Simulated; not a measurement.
# CdNa4P2, PBE: a self-consistent calculation at fixed positions

Program: an electronic-structure code (development build), plane waves with its own PAW datasets. The cell is disordered. It was generated, and needn't be a real material.

## Input

Lengths are in Å, energies in eV and positions fractional. Keys for the starting density, mixing and convergence are left out.

```yaml
crystal:
  lattice:
    - [6.255124, 0.747759, 0.017393]
    - [-0.831863, 6.070953, 0.041732]
    - [0.237676, -0.198891, 7.320598]
  atoms:
    - { symbol: Cd, position: [0.954337, 0.727416, 0.669974] }
    - { symbol: Na, position: [0.449235, 0.982768, 0.540443] }
    - { symbol: Na, position: [0.369048, 0.472827, 0.260629] }
    - { symbol: P, position: [0.876292, 0.290756, 0.366129] }
    - { symbol: P, position: [0.263083, 0.377556, 0.819015] }
    - { symbol: Na, position: [0.757645, 0.259822, 0.90826] }
    - { symbol: Na, position: [0.877062, 0.785407, 0.19278] }
kpoints:
  mp_grid: { grid: [3, 3, 3], shift: [0.5, 0.0, 0.5] }
magnetization:
  spin_polarized: false
scf:
  occupations: { method: fermi_dirac }
  lower_state_search: "off"
hamiltonian:
  pseudopotentials: { kind: paw }
  xc: pbe
basis:
  ecutwfc: 420
```

## Result

- Free energy: -15709.2230 eV per cell, -2244.1747 eV per atom (its zero depends on the PAW datasets)
- Energy extrapolated to zero smearing: -15709.1112 eV per cell
- Valence electrons: 66
- k-points at the start of the run: 14
- Spin: not polarised

Electrons near each atom are the smooth valence density's integral over a sphere (radii in Å: Cd 1.40, Na 1.40, P 1.39). The spheres may overlap, only waves up to 11 Å⁻¹ are summed, and the values aren't ionic charges.

| Atom | Electrons |
|---|---|
| Cd 1 | 18.54 |
| Na 2 | 8.13 |
| Na 3 | 8.14 |
| P 4 | 3.95 |
| P 5 | 3.94 |
| Na 6 | 8.15 |
| Na 7 | 8.15 |

Long-wave Fourier components of the smooth valence density, as its integral over the cell times exp(-iG·r), in electrons:

| h k l | d, Å | Re | Im |
|---|---|---|---|
| 0 0 1 | 7.321 | -8.70 | 7.56 |
| 1 0 0 | 6.296 | 13.0 | 9.20 |
| 0 1 0 | 6.125 | -5.25 | 10.1 |
| 1 0 1 | 4.849 | -3.22 | 15.9 |
| 0 1 -1 | 4.754 | -0.65 | -15.2 |
| 1 0 -1 | 4.701 | 3.38 | -4.85 |
| 0 1 1 | 4.643 | -11.3 | -7.24 |
| 1 -1 0 | 4.427 | -0.42 | -13.6 |
| 1 1 0 | 4.355 | -6.33 | 23.2 |
| 1 -1 1 | 3.856 | 17.7 | -4.59 |
| 1 1 1 | 3.750 | 9.49 | -6.59 |
| 1 1 -1 | 3.735 | 14.9 | 5.58 |
| 1 -1 -1 | 3.724 | -10.1 | 18.4 |
| 0 0 2 | 3.661 | -13.3 | -9.03 |

This state isn't known to be the ground state.
